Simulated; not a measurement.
# BeK4As2, r2SCAN with spin-orbit coupling: a self-consistent calculation at fixed positions

Program: an electronic-structure code (development build), plane waves with its own PAW datasets. The cell is strained, with displaced atoms. It was generated, and needn't be a real material.

## Input

Lengths are in Å, energies in eV and positions fractional. Keys for the starting density, mixing and convergence are left out.

```yaml
crystal:
  lattice:
    - [2.935943, 5.033977, 0.075757]
    - [-2.86614, 4.993677, 0.03937]
    - [0.031819, -3.241921, 8.808735]
  atoms:
    - { symbol: Be, position: [0.008398, 0.961841, 0.993828] }
    - { symbol: K, position: [0.377829, 0.365858, 0.117445] }
    - { symbol: K, position: [0.592688, 0.650331, 0.867239] }
    - { symbol: As, position: [0.058911, 0.092576, 0.215895] }
    - { symbol: As, position: [0.903629, 0.93703, 0.76602] }
    - { symbol: K, position: [0.211778, 0.204366, 0.631291] }
    - { symbol: K, position: [0.807012, 0.740523, 0.362821] }
kpoints:
  mp_grid: { grid: [4, 4, 2], shift: [0.5, 0.5, 0.0] }
magnetization:
  noncollinear: true
  spin_orbit: true
scf:
  occupations: { method: fermi_dirac, width: 0.0402 }
hamiltonian:
  pseudopotentials: { kind: paw_fr }
  xc: r2scan
basis:
  ecutwfc: 500
```

## Result

- Free energy: -15988.0014 eV per cell, -2284.0002 eV per atom (its zero depends on the PAW datasets)
- Energy extrapolated to zero smearing: -15988.0014 eV per cell
- Valence electrons: 68
- k-points at the start of the run: 16
- Spin: spinor wavefunctions, with every site's spin moment under 0.01 μB

Electrons near each atom are the smooth valence density's integral over a sphere (radii in Å: Be 1.31, K 1.40, As 1.40). The spheres may overlap, only waves up to 11 Å⁻¹ are summed, and the values aren't ionic charges.

| Atom | Electrons |
|---|---|
| Be 1 | 2.23 |
| K 2 | 7.83 |
| K 3 | 7.83 |
| As 4 | 14.15 |
| As 5 | 14.12 |
| K 6 | 7.81 |
| K 7 | 7.82 |

Long-wave Fourier components of the smooth valence density, as its integral over the cell times exp(-iG·r), in electrons:

| h k l | d, Å | Re | Im |
|---|---|---|---|
| 0 0 1 | 8.845 | 6.97 | 0.69 |
| 1 0 0 | 4.982 | 17.6 | 1.41 |
| 0 1 0 | 4.906 | 17.1 | -1.13 |
| 1 1 -1 | 4.905 | 19.3 | -0.10 |
| 1 1 0 | 4.725 | 3.25 | -0.84 |
| 1 0 -1 | 4.686 | 2.83 | 1.71 |
| 0 1 -1 | 4.671 | 6.93 | -3.90 |
| 0 0 2 | 4.422 | -24.3 | -2.70 |
| 1 0 1 | 4.062 | -12.6 | -3.36 |
| 0 1 1 | 3.990 | -11.1 | 2.08 |
| 1 1 -2 | 3.956 | -11.8 | 1.81 |
| 1 1 1 | 3.686 | 3.10 | 0.96 |
| 0 1 -2 | 3.635 | 5.68 | 3.52 |
| 1 0 -2 | 3.619 | 2.98 | -1.18 |

This state isn't known to be the ground state.
